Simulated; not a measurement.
# Au2NaO3, PBEsol with spin-orbit coupling: a self-consistent calculation at fixed positions

Program: an electronic-structure code (development build), plane waves with its own PAW datasets. The cell is a known structure type with other elements put in, at an estimated volume. It was generated, and needn't be a real material.

## Input

Lengths are in Å, energies in eV and positions fractional. Keys for the starting density, mixing and convergence are left out.

```yaml
crystal:
  lattice:
    - [2.87261, 4.975506, 0.0]
    - [-2.87261, 4.975506, 0.0]
    - [0.0, 0.0, 3.863259]
  atoms:
    - { symbol: Au, position: [0.3333, 0.3334, 0.5] }
    - { symbol: Au, position: [0.6666, 0.6667, 0.5] }
    - { symbol: Na, position: [0.0, 0.0, 0.0] }
    - { symbol: O, position: [0.5, 0.5, 0.0] }
    - { symbol: O, position: [0.5, 0.0, 0.0] }
    - { symbol: O, position: [0.0, 0.5, 0.0] }
kpoints:
  mp_grid: { grid: [4, 4, 5], shift: [0.0, 0.0, 0.5] }
magnetization:
  noncollinear: true
  spin_orbit: true
scf:
  occupations: { method: fermi_dirac, width: 0.0618 }
hamiltonian:
  pseudopotentials: { kind: paw_fr }
  xc: pbesol
basis:
  ecutwfc: 420
```

## Result

- Free energy: -29235.7279 eV per cell, -4872.6213 eV per atom (its zero depends on the PAW datasets)
- Energy extrapolated to zero smearing: -29235.6903 eV per cell
- Valence electrons: 65
- k-points at the start of the run: 21
- Spin: spinor wavefunctions, with every site's spin moment under 0.01 μB

Electrons near each atom are the smooth valence density's integral over a sphere (radii in Å: Au 1.40, Na 1.40, O 0.95). The spheres may overlap, only waves up to 11 Å⁻¹ are summed, and the values aren't ionic charges.

| Atom | Electrons |
|---|---|
| Au 1 | 17.37 |
| Au 2 | 17.37 |
| Na 3 | 8.11 |
| O 4 | 5.28 |
| O 5 | 5.28 |
| O 6 | 5.28 |

Long-wave Fourier components of the smooth valence density, as its integral over the cell times exp(-iG·r), in electrons:

| h k l | d, Å | Re | Im |
|---|---|---|---|
| 0 1 0 | 4.976 | -13.4 | 0.00 |
| 1 0 0 | 4.976 | -13.4 | 0.00 |
| 1 1 0 | 4.976 | -13.3 | 0.00 |
| 0 0 1 | 3.863 | -5.38 | 0.00 |
| 0 1 1 | 3.051 | 14.2 | 0.00 |
| 0 1 -1 | 3.051 | 14.2 | 0.00 |
| 1 0 1 | 3.051 | 14.2 | 0.00 |
| 1 0 -1 | 3.051 | 14.2 | 0.00 |
| 1 1 1 | 3.051 | 14.2 | 0.00 |
| 1 1 -1 | 3.051 | 14.2 | 0.00 |
| 1 -1 0 | 2.873 | 24.4 | 0.01 |
| 1 2 0 | 2.873 | 24.4 | -0.01 |
| 2 1 0 | 2.873 | 24.4 | 0.01 |
| 0 2 0 | 2.488 | 7.59 | 0.01 |

This state isn't known to be the ground state.
